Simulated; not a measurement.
# Ca4Ni4N4, r2SCAN: a self-consistent calculation at fixed positions

Program: an electronic-structure code (development build), plane waves with its own PAW datasets. The cell is a slab in vacuum. It was generated, and needn't be a real material.

## Input

Lengths are in Å, energies in eV and positions fractional. Keys for the starting density, mixing and convergence are left out.

```yaml
crystal:
  lattice:
    - [6.894887, 0.0, 0.0]
    - [0.237371, 5.121709, 0.0]
    - [0.0, 0.0, 20.83139071]
  atoms:
    - { symbol: Ca, position: [0.251084, 0.883299, 0.40950697] }
    - { symbol: Ca, position: [0.251614, 0.387752, 0.53224171] }
    - { symbol: Ca, position: [0.758233, 0.883194, 0.40863178] }
    - { symbol: Ca, position: [0.750441, 0.38246, 0.53377391] }
    - { symbol: Ni, position: [0.001424, 0.377392, 0.41165872] }
    - { symbol: Ni, position: [0.00945, 0.873964, 0.5285386] }
    - { symbol: Ni, position: [0.498561, 0.374076, 0.40803805] }
    - { symbol: Ni, position: [0.498552, 0.897206, 0.53016407] }
    - { symbol: "N", position: [0.99661, 0.626606, 0.4711458] }
    - { symbol: "N", position: [0.002963, 0.131998, 0.59196195] }
    - { symbol: "N", position: [0.501372, 0.130893, 0.46877838] }
    - { symbol: "N", position: [0.500456, 0.641047, 0.59135823] }
kpoints:
  mp_grid: { grid: [3, 4, 1], shift: [0.5, 0.0, 0.0] }
magnetization:
  spin_polarized: false
scf:
  occupations: { method: fermi_dirac }
  lower_state_search: "off"
hamiltonian:
  pseudopotentials: { kind: paw }
  xc: r2scan
efield:
  axis: 3
  dipole_correction: true
basis:
  ecutwfc: 500
```

## Result

- Free energy: -32204.3403 eV per cell, -2683.6950 eV per atom (its zero depends on the PAW datasets)
- Energy extrapolated to zero smearing: -32204.1393 eV per cell
- Valence electrons: 132
- k-points at the start of the run: 7
- Spin: not polarised

Electrons near each atom are the smooth valence density's integral over a sphere (radii in Å: Ca 1.40, Ni 1.38, N 1.02). The spheres may overlap, only waves up to 11 Å⁻¹ are summed, and the values aren't ionic charges.

| Atom | Electrons |
|---|---|
| Ca 1 | 8.46 |
| Ca 2 | 8.51 |
| Ca 3 | 8.48 |
| Ca 4 | 8.52 |
| Ni 5 | 17.74 |
| Ni 6 | 18.20 |
| Ni 7 | 17.73 |
| Ni 8 | 18.25 |
| N 9 | 5.03 |
| N 10 | 4.52 |
| N 11 | 5.01 |
| N 12 | 4.56 |

Long-wave Fourier components of the smooth valence density, as the integral over the cell of the density times exp(-iG·r), in electrons:

| h k l | d, Å | Re | Im |
|---|---|---|---|
| 0 0 1 | 20.831 | -119 | -15.5 |
| 0 0 2 | 10.416 | 85.3 | 23.2 |
| 0 0 3 | 6.944 | -42.5 | -18.8 |
| 1 0 0 | 6.888 | 0.31 | -1.41 |
| 1 0 1 | 6.539 | -0.42 | 1.37 |
| 1 0 -1 | 6.539 | -0.54 | 1.36 |
| 1 0 2 | 5.745 | 0.76 | -1.00 |
| 1 0 -2 | 5.745 | 1.02 | -1.47 |
| 0 0 4 | 5.208 | 4.13 | 3.35 |
| 0 1 0 | 5.122 | 1.07 | -1.54 |
| 0 1 1 | 4.974 | -11.4 | 8.14 |
| 0 1 -1 | 4.974 | 6.02 | -8.78 |
| 1 0 3 | 4.890 | -1.06 | 0.25 |
| 1 0 -3 | 4.890 | -1.49 | 1.82 |

This state isn't known to be the ground state. Spin polarisation was switched off, and a magnetic state may lie much lower.
